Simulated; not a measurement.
# PrO6C3H3, PBE: a self-consistent calculation at fixed positions

Program: an electronic-structure code (development build), plane waves with its own PAW datasets. The cell is strained, with displaced atoms. It was generated, and needn't be a real material.

## Input

Lengths are in Å, energies in eV and positions fractional. Keys for the starting density, mixing and convergence are left out.

```yaml
crystal:
  lattice:
    - [5.257158, 2.846187, 1.379794]
    - [-5.348232, 3.024156, 1.334146]
    - [0.108589, -5.896969, 1.417084]
  atoms:
    - { symbol: Pr, position: [0.465365, 0.469467, 0.466675] }
    - { symbol: O, position: [0.369981, 0.367704, 0.773] }
    - { symbol: O, position: [0.761264, 0.357148, 0.361836] }
    - { symbol: O, position: [0.358539, 0.757376, 0.348995] }
    - { symbol: O, position: [0.06876, 0.063758, 0.800816] }
    - { symbol: O, position: [0.811953, 0.061113, 0.073588] }
    - { symbol: O, position: [0.067846, 0.815766, 0.057327] }
    - { symbol: C, position: [0.085369, 0.081891, 0.614509] }
    - { symbol: C, position: [0.639076, 0.104378, 0.109251] }
    - { symbol: C, position: [0.087069, 0.62264, 0.076047] }
    - { symbol: H, position: [0.883629, 0.88387, 0.361351] }
    - { symbol: H, position: [0.334787, 0.853996, 0.852603] }
    - { symbol: H, position: [0.862862, 0.339842, 0.869286] }
kpoints:
  mp_grid: { grid: [5, 5, 5], shift: [0.0, 0.0, 0.0] }
magnetization:
  spin_polarized: false
scf:
  occupations: { method: fermi_dirac }
  lower_state_search: "off"
hamiltonian:
  pseudopotentials: { kind: paw }
  xc: pbe
basis:
  ecutwfc: 420
```

## Result

- Free energy: -11141.2163 eV per cell, -857.0166 eV per atom (its zero depends on the PAW datasets)
- Energy extrapolated to zero smearing: -11140.9551 eV per cell
- Valence electrons: 64
- k-points at the start of the run: 63
- Spin: not polarised

Electrons near each atom are the smooth valence density's integral over a sphere (radii in Å: Pr 1.40, O 0.95, C 1.06, H 0.66). The spheres may overlap, only waves up to 11 Å⁻¹ are summed, and the values aren't ionic charges.

| Atom | Electrons |
|---|---|
| Pr 1 | 10.32 |
| O 2 | 6.01 |
| O 3 | 6.13 |
| O 4 | 5.94 |
| O 5 | 6.05 |
| O 6 | 5.97 |
| O 7 | 5.89 |
| C 8 | 5.99 |
| C 9 | 5.90 |
| C 10 | 5.33 |
| H 11 | 1.07 |
| H 12 | 0.81 |
| H 13 | 0.91 |

Long-wave Fourier components of the smooth valence density, as its integral over the cell times exp(-iG·r), in electrons:

| h k l | d, Å | Re | Im |
|---|---|---|---|
| 1 -1 0 | 5.300 | 7.65 | 0.08 |
| 0 1 -1 | 5.222 | 7.26 | 0.87 |
| 1 0 -1 | 5.072 | 6.39 | -0.81 |
| 0 0 1 | 3.760 | 1.04 | -4.18 |
| 1 0 0 | 3.751 | 1.07 | -3.89 |
| 0 1 0 | 3.751 | 0.94 | -3.80 |
| 1 -1 1 | 3.099 | -4.66 | 15.3 |
| 1 -2 1 | 3.076 | -7.71 | 1.51 |
| 1 -1 -1 | 3.035 | -6.48 | -15.7 |
| 1 1 -1 | 2.997 | -5.36 | 15.3 |
| 2 -1 -1 | 2.985 | -8.42 | -0.36 |
| 1 1 -2 | 2.943 | -7.53 | 1.85 |
| 2 -1 0 | 2.651 | -2.15 | -11.9 |
| 1 -2 0 | 2.651 | -1.26 | 10.7 |

This state isn't known to be the ground state.
